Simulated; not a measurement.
# NaBr, PBE: a self-consistent calculation at fixed positions

Program: an electronic-structure code (development build), plane waves with its own PAW datasets. The cell matches entry 9007464 of the Crystallography Open Database, at 1.005 times its volume per atom.

## Input

Lengths are in Å, energies in eV and positions fractional. Keys for the starting density, mixing and convergence are left out.

```yaml
crystal:
  lattice:
    - [0.0, 2.991779, 2.991779]
    - [2.991779, 0.0, 2.991779]
    - [2.991779, 2.991779, 0.0]
  atoms:
    - { symbol: Na, position: [0.0, 0.0, 0.0] }
    - { symbol: Br, position: [0.5, 0.5, 0.5] }
kpoints:
  mp_grid: { grid: [5, 5, 5], shift: [0.0, 0.0, 0.0] }
magnetization:
  spin_polarized: false
scf:
  occupations: { method: fermi_dirac, width: 0.1193 }
  lower_state_search: "off"
hamiltonian:
  pseudopotentials: { kind: paw }
  xc: pbe
basis:
  ecutwfc: 420
```

## Result

- Free energy: -4272.7612 eV per cell, -2136.3806 eV per atom (its zero depends on the PAW datasets)
- Energy extrapolated to zero smearing: -4272.7612 eV per cell
- Valence electrons: 16
- k-points at the start of the run: 10
- Spin: not polarised

Electrons near each atom are the smooth valence density's integral over a sphere (radii in Å: Na 1.40, Br 1.40). The spheres may overlap, only waves up to 11 Å⁻¹ are summed, and the values aren't ionic charges.

| Atom | Electrons |
|---|---|
| Na 1 | 8.21 |
| Br 2 | 6.12 |

Long-wave Fourier components of the smooth valence density, as its integral over the cell times exp(-iG·r), in electrons:

| h k l | d, Å | Re | Im |
|---|---|---|---|
| 0 0 1 | 3.455 | 3.34 | 0.00 |
| 0 1 0 | 3.455 | 3.34 | 0.00 |
| 1 0 0 | 3.455 | 3.34 | 0.00 |
| 1 1 1 | 3.455 | 3.34 | 0.00 |
| 0 1 1 | 2.992 | 9.51 | 0.00 |
| 1 0 1 | 2.992 | 9.51 | 0.00 |
| 1 1 0 | 2.992 | 9.51 | 0.00 |
| 0 1 -1 | 2.115 | 6.54 | 0.00 |
| 1 0 -1 | 2.115 | 6.54 | 0.00 |
| 1 1 2 | 2.115 | 6.54 | 0.00 |
| 1 2 1 | 2.115 | 6.54 | 0.00 |
| 1 -1 0 | 2.115 | 6.54 | 0.00 |
| 2 1 1 | 2.115 | 6.54 | 0.00 |
| 1 1 -1 | 1.804 | 4.57 | 0.00 |

This state isn't known to be the ground state.
